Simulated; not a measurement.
# Ni3Se2Pb2, PBE: a self-consistent calculation at fixed positions

Program: an electronic-structure code (development build), plane waves with its own PAW datasets. The cell matches entry 8104159 of the Crystallography Open Database, at 1.037 times its volume per atom.

## Input

Lengths are in Å, energies in eV and positions fractional. Keys for the starting density, mixing and convergence are left out.

```yaml
crystal:
  lattice:
    - [2.84225, 4.922917, 0.0]
    - [-2.84225, 4.922917, 0.0]
    - [0.0, -3.281945, 4.819483]
  atoms:
    - { symbol: Ni, position: [0.0, 0.0, 0.5] }
    - { symbol: Ni, position: [0.5, 0.0, 0.5] }
    - { symbol: Ni, position: [0.0, 0.5, 0.5] }
    - { symbol: Se, position: [0.2809, 0.2809, 0.8427] }
    - { symbol: Se, position: [0.7191, 0.7191, 0.1573] }
    - { symbol: Pb, position: [0.5, 0.5, 0.5] }
    - { symbol: Pb, position: [0.0, 0.0, 0.0] }
kpoints:
  mp_grid: { grid: [4, 4, 4], shift: [0.0, 0.0, 0.0] }
magnetization:
  spin_polarized: false
scf:
  occupations: { method: gaussian, width: 0.2268 }
  lower_state_search: "off"
hamiltonian:
  pseudopotentials: { kind: paw }
  xc: pbe
basis:
  ecutwfc: 420
```

## Result

- Free energy: -52271.8609 eV per cell, -7467.4087 eV per atom (its zero depends on the PAW datasets)
- Energy extrapolated to zero smearing: -52271.8093 eV per cell
- Valence electrons: 114
- k-points at the start of the run: 13
- Spin: not polarised

Electrons near each atom are the smooth valence density's integral over a sphere (radii in Å: Ni 1.38, Se 1.40, Pb 1.40). The spheres may overlap, only waves up to 11 Å⁻¹ are summed, and the values aren't ionic charges.

| Atom | Electrons |
|---|---|
| Ni 1 | 17.68 |
| Ni 2 | 17.68 |
| Ni 3 | 17.68 |
| Se 4 | 15.18 |
| Se 5 | 15.18 |
| Pb 6 | 11.96 |
| Pb 7 | 11.89 |

Long-wave Fourier components of the smooth valence density, as its integral over the cell times exp(-iG·r), in electrons:

| h k l | d, Å | Re | Im |
|---|---|---|---|
| 0 0 1 | 4.819 | -33.1 | 0.00 |
| 1 0 0 | 4.660 | 10.7 | 0.00 |
| 0 1 0 | 4.660 | 10.7 | 0.00 |
| 1 1 -1 | 4.660 | 10.7 | 0.00 |
| 1 0 -1 | 4.069 | -19.7 | 0.00 |
| 0 1 -1 | 4.069 | -19.7 | 0.00 |
| 1 1 0 | 4.069 | -19.7 | 0.00 |
| 0 1 1 | 2.914 | 16.2 | 0.00 |
| 1 0 1 | 2.914 | 16.2 | 0.00 |
| 1 1 -2 | 2.914 | 16.2 | 0.00 |
| 1 -1 0 | 2.842 | 21.7 | 0.00 |
| 2 1 -1 | 2.842 | 21.7 | 0.00 |
| 1 2 -1 | 2.842 | 21.7 | 0.00 |
| 0 1 -2 | 2.493 | -3.54 | 0.00 |

This state isn't known to be the ground state.
